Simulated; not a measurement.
# Cu4CdHo, r2SCAN: a self-consistent calculation at fixed positions

Program: an electronic-structure code (development build), plane waves with its own PAW datasets. The cell is a known structure type with other elements put in, then strained and with its atoms displaced. It was generated, and needn't be a real material.

## Input

Lengths are in Å, energies in eV and positions fractional. Keys for the starting density, mixing and convergence are left out.

```yaml
crystal:
  lattice:
    - [0.011184, 3.659276, 3.610217]
    - [3.630433, -0.010265, 3.631666]
    - [3.628539, 3.67883, -0.00837]
  atoms:
    - { symbol: Cu, position: [0.410528, 0.374242, 0.349161] }
    - { symbol: Cu, position: [0.884726, 0.358916, 0.336355] }
    - { symbol: Cu, position: [0.387355, 0.362422, 0.838893] }
    - { symbol: Cu, position: [0.403765, 0.85747, 0.324767] }
    - { symbol: Cd, position: [0.99484, 0.996746, 0.006627] }
    - { symbol: Ho, position: [0.746051, 0.748002, 0.757733] }
kpoints:
  mp_grid: { grid: [4, 4, 4], shift: [0.5, 0.5, 0.5] }
magnetization:
  spin_polarized: false
scf:
  occupations: { method: fermi_dirac }
  lower_state_search: standard
hamiltonian:
  pseudopotentials: { kind: paw }
  xc: r2scan
basis:
  ecutwfc: 500
```

## Result

- Free energy: -46121.9715 eV per cell, -7686.9952 eV per atom (its zero depends on the PAW datasets)
- Energy extrapolated to zero smearing: -46121.7569 eV per cell
- Valence electrons: 117
- k-points at the start of the run: 32
- Spin: not polarised

Electrons near each atom are the smooth valence density's integral over a sphere (radii in Å: Cu 1.40, Cd 1.40, Ho 1.40). The spheres may overlap, only waves up to 11 Å⁻¹ are summed, and the values aren't ionic charges.

| Atom | Electrons |
|---|---|
| Cu 1 | 18.62 |
| Cu 2 | 18.65 |
| Cu 3 | 18.62 |
| Cu 4 | 18.65 |
| Cd 5 | 18.83 |
| Ho 6 | 18.97 |

Long-wave Fourier components of the smooth valence density, as its integral over the cell times exp(-iG·r), in electrons:

| h k l | d, Å | Re | Im |
|---|---|---|---|
| 0 1 0 | 4.217 | -6.50 | -7.49 |
| 0 0 1 | 4.214 | 0.07 | -12.6 |
| 1 1 1 | 4.201 | -15.7 | -3.31 |
| 1 0 0 | 4.184 | -12.0 | -1.11 |
| 1 0 1 | 3.674 | 3.95 | 0.50 |
| 1 1 0 | 3.625 | 2.81 | -0.09 |
| 0 1 1 | 3.624 | 3.24 | 1.26 |
| 0 1 -1 | 2.591 | 24.2 | 2.20 |
| 1 1 2 | 2.583 | 21.6 | 5.53 |
| 1 -1 0 | 2.577 | 24.3 | 1.18 |
| 2 1 1 | 2.570 | 24.7 | 4.33 |
| 1 2 1 | 2.567 | 23.2 | 5.54 |
| 1 0 -1 | 2.558 | 22.4 | -1.67 |
| 1 0 2 | 2.216 | 30.4 | -23.4 |

This state isn't known to be the ground state.
